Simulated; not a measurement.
# TiCs2I6, r2SCAN: a self-consistent calculation at fixed positions

Program: an electronic-structure code (development build), plane waves with its own PAW datasets. The cell is a known structure type with other elements put in, at an estimated volume. It was generated, and needn't be a real material.

## Input

Lengths are in Å, energies in eV and positions fractional. Keys for the starting density, mixing and convergence are left out.

```yaml
crystal:
  lattice:
    - [0.0, 5.720193, 5.720193]
    - [5.720193, 0.0, 5.720193]
    - [5.720193, 5.720193, 0.0]
  atoms:
    - { symbol: Ti, position: [0.0, 0.0, 0.0] }
    - { symbol: Cs, position: [0.25, 0.25, 0.25] }
    - { symbol: Cs, position: [0.75, 0.75, 0.75] }
    - { symbol: I, position: [0.77, 0.23, 0.23] }
    - { symbol: I, position: [0.23, 0.77, 0.23] }
    - { symbol: I, position: [0.23, 0.77, 0.77] }
    - { symbol: I, position: [0.77, 0.23, 0.77] }
    - { symbol: I, position: [0.23, 0.23, 0.77] }
    - { symbol: I, position: [0.77, 0.77, 0.23] }
kpoints:
  mp_grid: { grid: [3, 3, 3], shift: [0.0, 0.0, 0.0] }
magnetization:
  spin_polarized: false
scf:
  occupations: { method: fermi_dirac }
  lower_state_search: "off"
hamiltonian:
  pseudopotentials: { kind: paw }
  xc: r2scan
basis:
  ecutwfc: 500
```

## Result

- Free energy: -59055.7518 eV per cell, -6561.7502 eV per atom (its zero depends on the PAW datasets)
- Energy extrapolated to zero smearing: -59055.7499 eV per cell
- Valence electrons: 132
- k-points at the start of the run: 4
- Spin: not polarised

Electrons near each atom are the smooth valence density's integral over a sphere (radii in Å: Ti 1.40, Cs 1.40, I 1.40). The spheres may overlap, only waves up to 11 Å⁻¹ are summed, and the values aren't ionic charges.

| Atom | Electrons |
|---|---|
| Ti 1 | 10.97 |
| Cs 2 | 6.67 |
| Cs 3 | 6.67 |
| I 4 | 15.17 |
| I 5 | 15.17 |
| I 6 | 15.17 |
| I 7 | 15.17 |
| I 8 | 15.17 |
| I 9 | 15.17 |

Long-wave Fourier components of the smooth valence density, as its integral over the cell times exp(-iG·r), in electrons:

| h k l | d, Å | Re | Im |
|---|---|---|---|
| 0 0 1 | 6.605 | 21.8 | 0.00 |
| 0 1 0 | 6.605 | 21.8 | 0.00 |
| 1 0 0 | 6.605 | 21.8 | 0.00 |
| 1 1 1 | 6.605 | 21.8 | 0.00 |
| 0 1 1 | 5.720 | 27.3 | 0.00 |
| 1 0 1 | 5.720 | 27.3 | 0.00 |
| 1 1 0 | 5.720 | 27.3 | 0.00 |
| 0 1 -1 | 4.045 | -5.46 | 0.00 |
| 1 0 -1 | 4.045 | -5.46 | 0.00 |
| 1 1 2 | 4.045 | -5.46 | 0.00 |
| 1 2 1 | 4.045 | -5.46 | 0.00 |
| 1 -1 0 | 4.045 | -5.46 | 0.00 |
| 2 1 1 | 4.045 | -5.46 | 0.00 |
| 0 1 2 | 3.449 | 5.25 | 0.00 |

This state isn't known to be the ground state.
